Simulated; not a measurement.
# Zn4Si2Zr3, ωPBEh: a self-consistent calculation at fixed positions

Program: an electronic-structure code (development build), plane waves with its own PAW datasets. The cell is a known structure type with other elements put in, then strained and with its atoms displaced. It was generated, and needn't be a real material.

## Input

Lengths are in Å, energies in eV and positions fractional. Keys for the starting density, mixing and convergence are left out.

```yaml
crystal:
  lattice:
    - [3.244512, 5.603758, 0.026207]
    - [-3.280145, 5.624331, 0.057575]
    - [-0.019592, 0.030213, 4.079613]
  atoms:
    - { symbol: Zn, position: [0.976619, 0.005286, 0.49508] }
    - { symbol: Zn, position: [0.276684, 0.728452, 0.984087] }
    - { symbol: Zn, position: [0.723097, 0.028637, 0.99913] }
    - { symbol: Zn, position: [0.999899, 0.218785, 0.034298] }
    - { symbol: Si, position: [0.330233, 0.31172, 0.957296] }
    - { symbol: Si, position: [0.68331, 0.629579, 0.988678] }
    - { symbol: Zr, position: [0.600177, 0.416231, 0.472321] }
    - { symbol: Zr, position: [0.413233, 0.98814, 0.494148] }
    - { symbol: Zr, position: [0.995366, 0.5902, 0.464864] }
kpoints:
  mp_grid: { grid: [2, 2, 3], shift: [0, 0, 0] }
magnetization:
  spin_polarized: false
scf:
  occupations: { method: fermi_dirac }
hamiltonian:
  pseudopotentials: { kind: paw }
  xc: wpbeh
basis:
  ecutwfc: 420
```

## Result

The hybrid ran on the mesh above. Its free energy and density were then corrected to a 3×3×5 mesh, by adding the change that a PBE run showed between the two meshes.

- Free energy: -27108.1916 eV per cell, -3012.0213 eV per atom (its zero depends on the PAW datasets)
- Valence electrons: 92
- k-points at the start of the run: 8
- Spin: not polarised

Electrons near each atom are the smooth valence density's integral over a sphere (radii in Å: Zn 1.40, Si 1.40, Zr 1.40). The spheres may overlap, only waves up to 11 Å⁻¹ are summed, and the values aren't ionic charges.

| Atom | Electrons |
|---|---|
| Zn 1 | 11.70 |
| Zn 2 | 11.50 |
| Zn 3 | 11.62 |
| Zn 4 | 11.63 |
| Si 5 | 3.62 |
| Si 6 | 3.68 |
| Zr 7 | 10.12 |
| Zr 8 | 9.98 |
| Zr 9 | 10.00 |

Long-wave Fourier components of the smooth valence density, as its integral over the cell times exp(-iG·r), in electrons:

| h k l | d, Å | Re | Im |
|---|---|---|---|
| 0 1 0 | 5.656 | 12.0 | -1.69 |
| 1 0 0 | 5.626 | 8.79 | 2.65 |
| 1 1 0 | 5.614 | 14.2 | -1.01 |
| 0 0 1 | 4.079 | -0.16 | -4.09 |
| 0 1 1 | 3.333 | 1.11 | -0.92 |
| 1 1 1 | 3.323 | 3.19 | 0.31 |
| 1 0 -1 | 3.304 | -1.63 | 1.10 |
| 1 0 1 | 3.301 | 1.82 | -4.65 |
| 0 1 -1 | 3.284 | 5.61 | -2.99 |
| 1 1 -1 | 3.277 | 6.38 | -0.20 |
| 1 -1 0 | 3.262 | -6.86 | 8.14 |
| 1 2 0 | 3.255 | -3.88 | 3.27 |
| 2 1 0 | 3.237 | -5.33 | -2.84 |
| 0 2 0 | 2.828 | 10.0 | -8.50 |

This state isn't known to be the ground state.
